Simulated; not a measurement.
# K2Ni2Sb2F2, revPBE with spin-orbit coupling: a self-consistent calculation at fixed positions

Program: an electronic-structure code (development build), plane waves with its own PAW datasets. The cell is a known structure type with other elements put in, at an estimated volume. It was generated, and needn't be a real material.

## Input

Lengths are in Å, energies in eV and positions fractional. Keys for the starting density, mixing and convergence are left out.

```yaml
crystal:
  lattice:
    - [4.40939706, 0.0, 0.0]
    - [0.0, 4.40939706, 0.0]
    - [0.0, 0.0, 9.37882641]
  atoms:
    - { symbol: K, position: [0.25, 0.25, 0.35865] }
    - { symbol: K, position: [0.75, 0.75, 0.64135] }
    - { symbol: Ni, position: [0.25, 0.75, 0.0], spin: 2, spin_axis: [0.0, 0.0, 1.0] }
    - { symbol: Ni, position: [0.75, 0.25, 0.0], spin: 2, spin_axis: [0.0, 0.0, 1.0] }
    - { symbol: Sb, position: [0.25, 0.25, 0.81486] }
    - { symbol: Sb, position: [0.75, 0.75, 0.18514] }
    - { symbol: F, position: [0.25, 0.75, 0.5] }
    - { symbol: F, position: [0.75, 0.25, 0.5] }
kpoints:
  mp_grid: { grid: [4, 4, 2], shift: [0.5, 0.5, 0.0] }
magnetization:
  noncollinear: true
  spin_orbit: true
scf:
  occupations: { method: fermi_dirac, width: 0.0807 }
hamiltonian:
  pseudopotentials: { kind: paw_fr }
  xc: revpbe
basis:
  ecutwfc: 420
```

## Result

- Free energy: -29376.8030 eV per cell, -3672.1004 eV per atom (its zero depends on the PAW datasets)
- Energy extrapolated to zero smearing: -29376.7589 eV per cell
- Valence electrons: 98
- k-points at the start of the run: 6
- Spin: spinor wavefunctions, with every site's spin moment under 0.01 μB

Electrons near each atom are the smooth valence density's integral over a sphere (radii in Å: K 1.40, Ni 1.38, Sb 1.40, F 0.96). The spheres may overlap, only waves up to 11 Å⁻¹ are summed, and the values aren't ionic charges.

| Atom | Electrons |
|---|---|
| K 1 | 7.90 |
| K 2 | 7.90 |
| Ni 3 | 17.19 |
| Ni 4 | 17.19 |
| Sb 5 | 12.90 |
| Sb 6 | 12.90 |
| F 7 | 6.67 |
| F 8 | 6.67 |

Long-wave Fourier components of the smooth valence density, as its integral over the cell times exp(-iG·r), in electrons:

| h k l | d, Å | Re | Im |
|---|---|---|---|
| 0 0 1 | 9.379 | 21.5 | 0.00 |
| 0 0 2 | 4.689 | 26.2 | 0.00 |
| 0 1 1 | 3.990 | 9.95 | 0.00 |
| 0 1 -1 | 3.990 | -9.95 | 0.00 |
| 1 0 1 | 3.990 | 9.95 | 0.00 |
| 1 0 -1 | 3.990 | -9.95 | 0.00 |
| 0 1 2 | 3.212 | 24.1 | 0.00 |
| 0 1 -2 | 3.212 | -24.1 | 0.00 |
| 1 0 2 | 3.212 | 24.1 | 0.00 |
| 1 0 -2 | 3.212 | -24.1 | 0.00 |
| 0 0 3 | 3.126 | 8.31 | 0.00 |
| 1 1 0 | 3.118 | 10.3 | 0.00 |
| 1 -1 0 | 3.118 | -10.3 | 0.00 |
| 1 1 1 | 2.959 | 15.2 | 0.00 |

This state isn't known to be the ground state.
